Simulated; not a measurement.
# Si2PrAu2, r2SCAN: a self-consistent calculation at fixed positions

Program: an electronic-structure code (development build), plane waves with its own PAW datasets. The cell is a known structure type with other elements put in, then strained and with its atoms displaced. It was generated, and needn't be a real material.

## Input

Lengths are in Å, energies in eV and positions fractional. Keys for the starting density, mixing and convergence are left out.

```yaml
crystal:
  lattice:
    - [-0.073673, 4.400002, -0.130604]
    - [4.173449, -0.073673, -0.044023]
    - [2.102855, 2.320305, -5.208203]
  atoms:
    - { symbol: Si, position: [0.428315, 0.329042, 0.254707] }
    - { symbol: Si, position: [0.607879, 0.563029, 0.79103] }
    - { symbol: Pr, position: [0.991404, 0.939332, 0.019518] }
    - { symbol: Au, position: [0.74472, 0.356726, 0.449536] }
    - { symbol: Au, position: [0.31254, 0.686253, 0.510983] }
kpoints:
  mp_grid: { grid: [5, 5, 4], shift: [0.5, 0.5, 0.0] }
magnetization:
  spin_polarized: false
scf:
  occupations: { method: fermi_dirac }
  lower_state_search: "off"
hamiltonian:
  pseudopotentials: { kind: paw }
  xc: r2scan
basis:
  ecutwfc: 500
```

## Result

- Free energy: -34552.9981 eV per cell, -6910.5996 eV per atom (its zero depends on the PAW datasets)
- Energy extrapolated to zero smearing: -34552.8393 eV per cell
- Valence electrons: 59
- k-points at the start of the run: 51
- Spin: not polarised

Electrons near each atom are the smooth valence density's integral over a sphere (radii in Å: Si 1.40, Pr 1.40, Au 1.40). The spheres may overlap, only waves up to 11 Å⁻¹ are summed, and the values aren't ionic charges.

| Atom | Electrons |
|---|---|
| Si 1 | 3.98 |
| Si 2 | 3.55 |
| Pr 3 | 10.48 |
| Au 4 | 18.47 |
| Au 5 | 18.32 |

Long-wave Fourier components of the smooth valence density, as its integral over the cell times exp(-iG·r), in electrons:

| h k l | d, Å | Re | Im |
|---|---|---|---|
| 0 0 1 | 5.113 | -21.0 | -5.11 |
| 1 0 1 | 4.128 | 16.9 | -0.50 |
| 1 0 0 | 3.949 | -1.51 | 1.89 |
| 0 1 1 | 3.893 | 14.0 | 1.27 |
| 0 1 0 | 3.832 | -9.79 | 3.84 |
| 1 -1 0 | 3.079 | -10.1 | -2.08 |
| 1 1 1 | 2.972 | -15.5 | 6.25 |
| 1 0 2 | 2.776 | -6.35 | -2.30 |
| 0 1 2 | 2.669 | 2.31 | 0.30 |
| 1 -1 1 | 2.669 | 16.3 | -0.99 |
| 1 1 2 | 2.636 | 25.0 | -0.51 |
| 1 0 -1 | 2.617 | 5.23 | 0.69 |
| 0 1 -1 | 2.611 | 17.6 | -1.05 |
| 1 -1 -1 | 2.608 | 21.8 | -3.91 |

This state isn't known to be the ground state.
